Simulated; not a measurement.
# F6AuMn, PBE with spin-orbit coupling: a self-consistent calculation at fixed positions

Program: an electronic-structure code (development build), plane waves with its own PAW datasets. The cell is a known structure type with other elements put in, at an estimated volume. It was generated, and needn't be a real material.

## Input

Lengths are in Å, energies in eV and positions fractional. Keys for the starting density, mixing and convergence are left out.

```yaml
crystal:
  lattice:
    - [5.10391657, 0.0, 0.0]
    - [-2.55195779, 4.42012229, 0.0]
    - [0.0, -2.94674489, 4.75629819]
  atoms:
    - { symbol: F, position: [0.239, 0.888, 0.76] }
    - { symbol: F, position: [0.872, 0.111, 0.76] }
    - { symbol: F, position: [0.649, 0.521, 0.76] }
    - { symbol: F, position: [0.761, 0.112, 0.24] }
    - { symbol: F, position: [0.128, 0.889, 0.24] }
    - { symbol: F, position: [0.351, 0.479, 0.24] }
    - { symbol: Au, position: [0.0, 0.0, 0.0] }
    - { symbol: Mn, position: [0.5, 0.0, 0.5], spin: 4.5, spin_axis: [0.0, -0.52666, 0.85008] }
kpoints:
  mp_grid: { grid: [4, 5, 4], shift: [0.5, 0.0, 0.0] }
magnetization:
  noncollinear: true
  spin_orbit: true
scf:
  occupations: { method: fermi_dirac }
hamiltonian:
  pseudopotentials: { kind: paw_fr }
  xc: pbe
basis:
  ecutwfc: 420
```

## Result

- Free energy: -21930.4130 eV per cell, -2741.3016 eV per atom (its zero depends on the PAW datasets)
- Energy extrapolated to zero smearing: -21930.3578 eV per cell
- Valence electrons: 76
- k-points at the start of the run: 40
- Spin: spinor wavefunctions
- Total spin moment of the cell: about (0.1, -0.1, 4.0) μB

Electrons near each atom are the smooth valence density's integral over a sphere (radii in Å: F 0.96, Au 1.40, Mn 1.40). The spheres may overlap, only waves up to 11 Å⁻¹ are summed, and the values aren't ionic charges. The spin moments are the program's own, under a smooth weight round each atom that overlaps its neighbours', so an atom can show some of a neighbour's spin and they needn't add up to the total.

| Atom | Electrons | Spin moment (x, y, z), μB |
|---|---|---|
| F 1 | 6.76 | 0.00, 0.00, 0.11 |
| F 2 | 6.76 | 0.00, -0.01, 0.11 |
| F 3 | 6.76 | 0.00, 0.00, 0.11 |
| F 4 | 6.76 | 0.00, 0.00, 0.11 |
| F 5 | 6.76 | 0.00, -0.01, 0.11 |
| F 6 | 6.76 | 0.00, 0.00, 0.11 |
| Au 7 | 18.92 | -0.01, 0.01, -0.24 |
| Mn 8 | 14.28 | 0.10, -0.14, 3.93 |

Long-wave Fourier components of the smooth valence density, as its integral over the cell times exp(-iG·r), in electrons:

| h k l | d, Å | Re | Im |
|---|---|---|---|
| 0 0 1 | 4.756 | 5.03 | 0.00 |
| 1 0 0 | 4.222 | 4.42 | 0.00 |
| 1 -1 0 | 4.222 | 4.42 | 0.00 |
| 0 1 -1 | 4.222 | 4.42 | 0.00 |
| 0 1 0 | 3.757 | 31.2 | 0.00 |
| 1 0 -1 | 3.757 | 31.2 | 0.00 |
| 1 -1 1 | 3.757 | 31.2 | 0.00 |
| 1 0 1 | 2.776 | 15.1 | 0.00 |
| 1 -1 -1 | 2.776 | 15.1 | 0.00 |
| 0 1 -2 | 2.776 | 15.1 | 0.00 |
| 1 1 -1 | 2.552 | 5.83 | 0.00 |
| 1 -2 1 | 2.552 | 5.83 | 0.00 |
| 2 -1 0 | 2.552 | 5.83 | 0.00 |
| 0 1 1 | 2.397 | -0.69 | 0.00 |

This state isn't known to be the ground state.
